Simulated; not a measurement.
# Cl4Co2, PBE: a self-consistent calculation at fixed positions

Program: an electronic-structure code (development build), plane waves with its own PAW datasets. The cell is a known structure type with other elements put in, at an estimated volume. It was generated, and needn't be a real material.

## Input

Lengths are in Å, energies in eV and positions fractional. Keys for the starting density, mixing and convergence are left out.

```yaml
crystal:
  lattice:
    - [0.0, 5.378906, 0.0]
    - [5.378906, 0.0, 0.0]
    - [2.689453, 2.689453, -5.146731]
  atoms:
    - { symbol: Cl, position: [0.375, 0.375, 0.75] }
    - { symbol: Cl, position: [0.625, 0.125, 0.25] }
    - { symbol: Cl, position: [0.875, 0.875, 0.75] }
    - { symbol: Cl, position: [0.125, 0.625, 0.25] }
    - { symbol: Co, position: [0.0, 0.0, 0.0], spin: 3.0 }
    - { symbol: Co, position: [0.75, 0.25, 0.5], spin: -3.0 }
kpoints:
  mp_grid: { grid: [4, 4, 4], shift: [0.0, 0.0, 0.0] }
magnetization:
  spin_polarized: true
scf:
  occupations: { method: gaussian, width: 0.2396 }
hamiltonian:
  pseudopotentials: { kind: paw }
  xc: pbe
basis:
  ecutwfc: 420
```

## Result

- Free energy: -14573.8200 eV per cell, -2428.9700 eV per atom (its zero depends on the PAW datasets)
- Energy extrapolated to zero smearing: -14573.8195 eV per cell
- Valence electrons: 62
- k-points at the start of the run: 14
- Spin: collinear
- Total spin moment of the cell: about 0.0 μB

Electrons near each atom are the smooth valence density's integral over a sphere (radii in Å: Cl 1.28, Co 1.39). The spheres may overlap, only waves up to 11 Å⁻¹ are summed, and the values aren't ionic charges. The spin moments are the program's own, from other spheres that don't overlap.

| Atom | Electrons | Spin moment, μB |
|---|---|---|
| Cl 1 | 6.23 | 0.00 |
| Cl 2 | 6.23 | 0.00 |
| Cl 3 | 6.23 | 0.00 |
| Cl 4 | 6.23 | 0.00 |
| Co 5 | 16.35 | 2.32 |
| Co 6 | 16.35 | -2.32 |

Long-wave Fourier components of the smooth valence density, as the integral over the cell of the density times exp(-iG·r), in electrons:

| h k l | d, Å | Re | Im |
|---|---|---|---|
| 0 1 0 | 4.767 | 14.7 | -14.7 |
| 0 1 1 | 4.767 | 14.7 | 14.7 |
| 1 0 0 | 4.767 | 14.7 | 14.7 |
| 1 0 1 | 4.767 | 14.7 | -14.7 |
| 1 1 0 | 3.059 | 25.2 | 14.4 |
| 1 1 2 | 3.059 | 25.2 | -14.4 |
| 1 -1 1 | 3.059 | 25.2 | 14.4 |
| 1 -1 -1 | 3.059 | 25.2 | -14.4 |
| 0 1 2 | 2.893 | 12.1 | -12.1 |
| 0 1 -1 | 2.893 | 12.1 | 12.1 |
| 1 0 2 | 2.893 | 12.1 | 12.1 |
| 1 0 -1 | 2.893 | 12.1 | -12.1 |
| 0 2 1 | 2.689 | 11.9 | 0.00 |
| 2 0 1 | 2.689 | 11.9 | 0.00 |

This state isn't known to be the ground state.
